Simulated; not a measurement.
# PbCa3SPtF6Zn, PBE: a self-consistent calculation at fixed positions

Program: an electronic-structure code (development build), plane waves with its own PAW datasets. The cell is a stack of two films. It was generated, and needn't be a real material.

## Input

Lengths are in Å, energies in eV and positions fractional. Keys for the starting density, mixing and convergence are left out.

```yaml
crystal:
  lattice:
    - [5.16922, -0.100675, -0.058042]
    - [0.096332, -5.01366, 0.084479]
    - [-0.098797, -0.150276, 8.943242]
  atoms:
    - { symbol: Pb, position: [0.600133, 0.432706, 0.396911] }
    - { symbol: Ca, position: [0.590484, 0.900468, 0.124229] }
    - { symbol: Ca, position: [0.119882, 0.921755, 0.394455] }
    - { symbol: Ca, position: [0.093006, 0.425008, 0.134686] }
    - { symbol: S, position: [0.139885, 0.8881, 0.132259] }
    - { symbol: Pt, position: [0.757853, 0.883047, 0.868937] }
    - { symbol: F, position: [0.486335, 0.050386, 0.900381] }
    - { symbol: F, position: [0.678111, 0.974973, 0.638538] }
    - { symbol: F, position: [0.562904, 0.570092, 0.797926] }
    - { symbol: F, position: [0.06772, 0.695122, 0.800293] }
    - { symbol: F, position: [0.217386, 0.273863, 0.63989] }
    - { symbol: F, position: [0.936777, 0.187001, 0.919281] }
    - { symbol: Zn, position: [0.261877, 0.396932, 0.829283] }
kpoints:
  mp_grid: { grid: [4, 4, 2], shift: [0.5, 0.0, 0.5] }
magnetization:
  spin_polarized: false
scf:
  occupations: { method: fermi_dirac, width: 0.0979 }
  lower_state_search: "off"
hamiltonian:
  pseudopotentials: { kind: paw }
  xc: pbe
basis:
  ecutwfc: 420
```

## Result

- Free energy: -38948.3068 eV per cell, -2996.0236 eV per atom (its zero depends on the PAW datasets)
- Energy extrapolated to zero smearing: -38948.2319 eV per cell
- Valence electrons: 122
- k-points at the start of the run: 16
- Spin: not polarised

Electrons near each atom are the smooth valence density's integral over a sphere (radii in Å: Pb 1.40, Ca 1.40, S 1.32, Pt 1.40, F 0.96, Zn 1.40). The spheres may overlap, only waves up to 11 Å⁻¹ are summed, and the values aren't ionic charges.

| Atom | Electrons |
|---|---|
| Pb 1 | 11.95 |
| Ca 2 | 8.96 |
| Ca 3 | 8.52 |
| Ca 4 | 8.70 |
| S 5 | 5.73 |
| Pt 6 | 18.42 |
| F 7 | 7.08 |
| F 8 | 6.65 |
| F 9 | 6.75 |
| F 10 | 6.81 |
| F 11 | 6.70 |
| F 12 | 6.80 |
| Zn 13 | 12.36 |

Long-wave Fourier components of the smooth valence density, as its integral over the cell times exp(-iG·r), in electrons:

| h k l | d, Å | Re | Im |
|---|---|---|---|
| 0 0 1 | 8.938 | 22.4 | 22.5 |
| 1 0 0 | 5.165 | -2.47 | 3.34 |
| 0 1 0 | 5.009 | 8.54 | 2.35 |
| 1 0 -1 | 4.518 | 9.16 | 6.44 |
| 0 0 2 | 4.469 | -10.5 | 26.0 |
| 0 1 1 | 4.435 | 9.32 | 8.30 |
| 1 0 1 | 4.428 | 1.08 | 1.04 |
| 0 1 -1 | 4.307 | 8.30 | 4.42 |
| 1 1 0 | 3.668 | -14.0 | 16.9 |
| 1 -1 0 | 3.527 | 15.6 | 17.3 |
| 1 0 -2 | 3.419 | 9.43 | 10.2 |
| 1 1 1 | 3.404 | -37.7 | -8.53 |
| 0 1 2 | 3.393 | 7.69 | -9.74 |
| 1 1 -1 | 3.384 | 0.26 | 23.4 |

This state isn't known to be the ground state.
